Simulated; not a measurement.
# Ga, HSE06: a self-consistent calculation at fixed positions

Program: an electronic-structure code (development build), plane waves with its own PAW datasets. The cell is a known structure type with other elements put in, at an estimated volume. It was generated, and needn't be a real material.

## Input

Lengths are in Å, energies in eV and positions fractional. Keys for the starting density, mixing and convergence are left out.

```yaml
crystal:
  lattice:
    - [0.0, 2.166518, 2.166518]
    - [2.166518, 0.0, 2.166518]
    - [2.166518, 2.166518, 0.0]
  atoms:
    - { symbol: Ga, position: [0.0, 0.0, 0.0] }
kpoints:
  mp_grid: { grid: [4, 4, 4], shift: [0, 0, 0] }
magnetization:
  spin_polarized: false
scf:
  occupations: { method: gaussian, width: 0.0164 }
hamiltonian:
  pseudopotentials: { kind: paw }
  xc: hse06
basis:
  ecutwfc: 420
```

## Result

The hybrid ran on the mesh above. Its free energy and density were then corrected to a 7×7×7 mesh, by adding the change that a PBE run showed between the two meshes.

- Free energy: -3783.3201 eV per cell, -3783.3201 eV per atom (its zero depends on the PAW datasets)
- Valence electrons: 13
- k-points at the start of the run: 8
- Spin: not polarised

Electrons near each atom are the smooth valence density's integral over a sphere (radii in Å: Ga 1.40). The spheres may overlap, only waves up to 11 Å⁻¹ are summed, and the values aren't ionic charges.

| Atom | Electrons |
|---|---|
| Ga 1 | 11.74 |

Long-wave Fourier components of the smooth valence density, as its integral over the cell times exp(-iG·r), in electrons:

| h k l | d, Å | Re | Im |
|---|---|---|---|
| 0 0 1 | 2.502 | 8.11 | 0.00 |
| 0 1 0 | 2.502 | 8.11 | 0.00 |
| 1 0 0 | 2.502 | 8.11 | 0.00 |
| 1 1 1 | 2.502 | 8.11 | 0.00 |
| 0 1 1 | 2.167 | 7.37 | 0.00 |
| 1 0 1 | 2.167 | 7.37 | 0.00 |
| 1 1 0 | 2.167 | 7.37 | 0.00 |
| 0 1 -1 | 1.532 | 5.55 | 0.00 |
| 1 0 -1 | 1.532 | 5.55 | 0.00 |
| 1 1 2 | 1.532 | 5.55 | 0.00 |
| 1 2 1 | 1.532 | 5.55 | 0.00 |
| 1 -1 0 | 1.532 | 5.55 | 0.00 |
| 2 1 1 | 1.532 | 5.55 | 0.00 |
| 0 1 2 | 1.306 | 4.63 | 0.00 |

This state isn't known to be the ground state.
